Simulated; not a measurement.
# Sc2P2O8, PBE: a self-consistent calculation at fixed positions

Program: an electronic-structure code (development build), plane waves with its own PAW datasets. The cell is strained, with displaced atoms. It was generated, and needn't be a real material.

## Input

Lengths are in Å, energies in eV and positions fractional. Keys for the starting density, mixing and convergence are left out.

```yaml
crystal:
  lattice:
    - [-3.279129, 3.19881, 2.953018]
    - [3.34847, -3.288615, 3.133625]
    - [3.362192, 3.371677, -3.054933]
  atoms:
    - { symbol: Sc, position: [0.866124, 0.103004, 0.769336] }
    - { symbol: Sc, position: [0.121885, 0.877397, 0.262469] }
    - { symbol: P, position: [0.665887, 0.407922, 0.275293] }
    - { symbol: P, position: [0.376907, 0.617963, 0.752123] }
    - { symbol: O, position: [0.274517, 0.208398, 0.082976] }
    - { symbol: O, position: [0.178313, 0.624319, 0.903709] }
    - { symbol: O, position: [0.631016, 0.1941, 0.424806] }
    - { symbol: O, position: [0.204217, 0.2639, 0.589929] }
    - { symbol: O, position: [0.744245, 0.809906, 0.929654] }
    - { symbol: O, position: [0.80641, 0.72467, 0.409008] }
    - { symbol: O, position: [0.339134, 0.778532, 0.53894] }
    - { symbol: O, position: [0.805407, 0.386679, 0.084522] }
kpoints:
  mp_grid: { grid: [4, 4, 4], shift: [0.5, 0.5, 0.5] }
magnetization:
  spin_polarized: false
scf:
  occupations: { method: fermi_dirac }
  lower_state_search: "off"
hamiltonian:
  pseudopotentials: { kind: paw }
  xc: pbe
basis:
  ecutwfc: 420
```

## Result

- Free energy: -10334.7368 eV per cell, -861.2281 eV per atom (its zero depends on the PAW datasets)
- Energy extrapolated to zero smearing: -10334.7368 eV per cell
- Valence electrons: 80
- k-points at the start of the run: 32
- Spin: not polarised

Electrons near each atom are the smooth valence density's integral over a sphere (radii in Å: Sc 1.40, P 1.39, O 0.95). The spheres may overlap, only waves up to 11 Å⁻¹ are summed, and the values aren't ionic charges.

| Atom | Electrons |
|---|---|
| Sc 1 | 9.63 |
| Sc 2 | 9.83 |
| P 3 | 9.15 |
| P 4 | 8.03 |
| O 5 | 5.76 |
| O 6 | 5.84 |
| O 7 | 5.78 |
| O 8 | 5.82 |
| O 9 | 5.86 |
| O 10 | 6.02 |
| O 11 | 5.78 |
| O 12 | 5.96 |

Long-wave Fourier components of the smooth valence density, as the integral over the cell of the density times exp(-iG·r), in electrons:

| h k l | d, Å | Re | Im |
|---|---|---|---|
| 0 0 1 | 4.753 | -0.53 | -1.28 |
| 1 -1 0 | 4.634 | 0.74 | -1.68 |
| 0 1 0 | 4.560 | 4.81 | 1.28 |
| 0 1 -1 | 4.532 | -5.01 | -1.77 |
| 1 0 -1 | 4.454 | 4.64 | 1.88 |
| 1 0 0 | 4.396 | 7.76 | 0.29 |
| 1 -1 -1 | 3.354 | 26.0 | 0.62 |
| 1 -1 1 | 3.283 | -22.5 | 2.19 |
| 1 1 -1 | 3.042 | 1.19 | 0.07 |
| 0 1 1 | 2.712 | -2.67 | -0.71 |
| 1 -2 0 | 2.696 | 4.49 | 2.31 |
| 1 0 -2 | 2.696 | 3.82 | -1.88 |
| 0 1 -2 | 2.694 | 7.05 | -1.60 |
| 1 -2 1 | 2.672 | 1.79 | 2.46 |

This state isn't known to be the ground state.
